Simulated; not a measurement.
# Rh4Mo8Ho4, a composed functional +U: a self-consistent calculation at fixed positions

Program: an electronic-structure code (development build), plane waves with its own PAW datasets. The cell is disordered. It was generated, and needn't be a real material.

## Input

Lengths are in Å, energies in eV and positions fractional. Keys for the starting density, mixing and convergence are left out.

```yaml
crystal:
  lattice:
    - [5.693584, 0.853977, -1.431632]
    - [1.429176, 8.252915, -0.560837]
    - [4.499655, -0.411033, 5.457263]
  atoms:
    - { symbol: Rh, position: [0.066617, 0.345837, 0.026105] }
    - { symbol: Rh, position: [0.474095, 0.945819, 0.327059] }
    - { symbol: Rh, position: [0.396873, 0.088719, 0.04774] }
    - { symbol: Rh, position: [0.391088, 0.682721, 0.300873] }
    - { symbol: Mo, position: [0.844218, 0.020574, 0.0598] }
    - { symbol: Mo, position: [0.044539, 0.55139, 0.453883] }
    - { symbol: Mo, position: [0.073826, 0.026521, 0.670031] }
    - { symbol: Mo, position: [0.261881, 0.271752, 0.614455] }
    - { symbol: Mo, position: [0.644864, 0.282104, 0.880804] }
    - { symbol: Mo, position: [0.542416, 0.361927, 0.268464] }
    - { symbol: Mo, position: [0.866641, 0.657137, 0.184809] }
    - { symbol: Mo, position: [0.459716, 0.882237, 0.75826] }
    - { symbol: Ho, position: [0.901944, 0.268111, 0.442321] }
    - { symbol: Ho, position: [0.253542, 0.633062, 0.715828] }
    - { symbol: Ho, position: [0.892018, 0.912062, 0.416476] }
    - { symbol: Ho, position: [0.716505, 0.592746, 0.879938] }
kpoints:
  mp_grid: { grid: [4, 3, 3], shift: [0.0, 0.5, 0.0] }
magnetization:
  spin_polarized: false
scf:
  occupations: { method: fermi_dirac }
hamiltonian:
  pseudopotentials: { kind: paw }
  xc: { exchange: r2scan, correlation: pbe }
  hubbard:
    projectors: all-electron-ortho-atomic
    sites: [{ species: Mo, l: d, u: 1.99, j: 0.9 }]
basis:
  ecutwfc: 500
```

## Result

- Free energy: -110676.2572 eV per cell, -6917.2661 eV per atom (its zero depends on the PAW datasets)
- Energy extrapolated to zero smearing: -110675.4545 eV per cell
- Valence electrons: 264
- k-points at the start of the run: 19
- Spin: not polarised

Electrons near each atom are the smooth valence density's integral over a sphere (radii in Å: Rh 1.40, Mo 1.40, Ho 1.40). The spheres may overlap, only waves up to 11 Å⁻¹ are summed, and the values aren't ionic charges.

| Atom | Electrons |
|---|---|
| Rh 1 | 16.40 |
| Rh 2 | 16.73 |
| Rh 3 | 16.56 |
| Rh 4 | 16.71 |
| Mo 5 | 12.74 |
| Mo 6 | 12.97 |
| Mo 7 | 13.12 |
| Mo 8 | 12.66 |
| Mo 9 | 12.81 |
| Mo 10 | 12.84 |
| Mo 11 | 12.83 |
| Mo 12 | 12.71 |
| Ho 13 | 19.27 |
| Ho 14 | 19.10 |
| Ho 15 | 19.34 |
| Ho 16 | 19.29 |

Eigenvalues of the Hubbard occupation matrices (for one spin):

- Mo 5 4d: 0.38 0.47 0.54 0.59 0.60
- Mo 6 4d: 0.45 0.48 0.52 0.60 0.62
- Mo 7 4d: 0.43 0.49 0.55 0.58 0.62
- Mo 8 4d: 0.44 0.47 0.52 0.56 0.59
- Mo 9 4d: 0.47 0.48 0.53 0.58 0.60
- Mo 10 4d: 0.41 0.45 0.54 0.60 0.61
- Mo 11 4d: 0.42 0.48 0.54 0.57 0.62
- Mo 12 4d: 0.42 0.46 0.53 0.58 0.67

Long-wave Fourier components of the smooth valence density, as its integral over the cell times exp(-iG·r), in electrons:

| h k l | d, Å | Re | Im |
|---|---|---|---|
| 0 1 0 | 7.854 | 0.92 | -1.00 |
| 0 0 1 | 6.367 | -8.69 | -12.0 |
| 0 1 -1 | 5.370 | -7.67 | -1.55 |
| 1 0 1 | 5.227 | -3.89 | 19.8 |
| 1 1 0 | 5.155 | -6.77 | -11.8 |
| 1 0 0 | 5.049 | 5.60 | 2.23 |
| 1 1 1 | 4.926 | -11.1 | -1.36 |
| 0 1 1 | 4.609 | -5.57 | -20.4 |
| 1 -1 1 | 3.940 | 6.90 | -20.8 |
| 0 2 0 | 3.927 | 2.34 | -8.37 |
| 1 2 0 | 3.822 | -9.19 | 5.83 |
| 1 -1 0 | 3.695 | -12.4 | 13.7 |
| 0 2 -1 | 3.601 | -9.41 | -19.6 |
| 1 2 1 | 3.575 | 24.3 | 30.6 |

This state isn't known to be the ground state.
